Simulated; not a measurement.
# C4B2O2, a composed functional: a self-consistent calculation at fixed positions

Program: an electronic-structure code (development build), plane waves with its own PAW datasets. The cell is a known structure type with other elements put in, then strained and with its atoms displaced. It was generated, and needn't be a real material.

## Input

Lengths are in Å, energies in eV and positions fractional. Keys for the starting density, mixing and convergence are left out.

```yaml
crystal:
  lattice:
    - [3.537171, 0.072566, 0.032163]
    - [0.073485, 3.624638, -0.008962]
    - [0.032156, -0.008848, 3.545238]
  atoms:
    - { symbol: C, position: [0.469542, 0.244141, 0.237985] }
    - { symbol: C, position: [0.528489, 0.761172, 0.718306] }
    - { symbol: B, position: [0.018101, 0.774751, 0.280658] }
    - { symbol: B, position: [0.974959, 0.254784, 0.755145] }
    - { symbol: O, position: [0.285988, 0.978926, 0.005885] }
    - { symbol: O, position: [0.736615, 0.007272, 0.490542] }
    - { symbol: C, position: [0.724409, 0.491819, 0.020439] }
    - { symbol: C, position: [0.225859, 0.449207, 0.503628] }
kpoints:
  mp_grid: { grid: [5, 5, 5], shift: [0.0, 0.0, 0.5] }
magnetization:
  spin_polarized: false
scf:
  occupations: { method: fermi_dirac, width: 0.0154 }
  lower_state_search: "off"
hamiltonian:
  pseudopotentials: { kind: paw }
  xc: { exchange: { rpw86: 0.18, rpbe: 0.82 }, correlation: lyp }
basis:
  ecutwfc: 420
```

## Result

- Free energy: -2451.3356 eV per cell, -306.4169 eV per atom (its zero depends on the PAW datasets)
- Energy extrapolated to zero smearing: -2451.3352 eV per cell
- Valence electrons: 34
- k-points at the start of the run: 63
- Spin: not polarised

Electrons near each atom are the smooth valence density's integral over a sphere (radii in Å: C 1.06, B 1.15, O 0.95). The spheres may overlap, only waves up to 11 Å⁻¹ are summed, and the values aren't ionic charges.

| Atom | Electrons |
|---|---|
| C 1 | 4.95 |
| C 2 | 4.60 |
| B 3 | 4.28 |
| B 4 | 4.30 |
| O 5 | 6.09 |
| O 6 | 6.19 |
| C 7 | 4.65 |
| C 8 | 4.78 |

Long-wave Fourier components of the smooth valence density, as its integral over the cell times exp(-iG·r), in electrons:

| h k l | d, Å | Re | Im |
|---|---|---|---|
| 0 1 0 | 3.622 | 4.05 | -0.67 |
| 0 0 1 | 3.545 | -0.62 | -0.72 |
| 1 0 0 | 3.534 | -3.18 | 0.11 |
| 1 1 0 | 2.583 | -1.55 | -0.24 |
| 0 1 -1 | 2.541 | 1.42 | 0.76 |
| 0 1 1 | 2.526 | -1.69 | 0.19 |
| 1 0 1 | 2.526 | -1.60 | -3.27 |
| 1 0 -1 | 2.480 | -0.55 | -3.60 |
| 1 -1 0 | 2.480 | -0.99 | 0.17 |
| 1 1 1 | 2.097 | 4.67 | -9.02 |
| 1 1 -1 | 2.078 | -3.00 | -8.67 |
| 1 -1 1 | 2.048 | -4.66 | -9.11 |
| 1 -1 -1 | 2.016 | 2.97 | -8.62 |
| 0 2 0 | 1.811 | 4.28 | 1.46 |

This state isn't known to be the ground state.
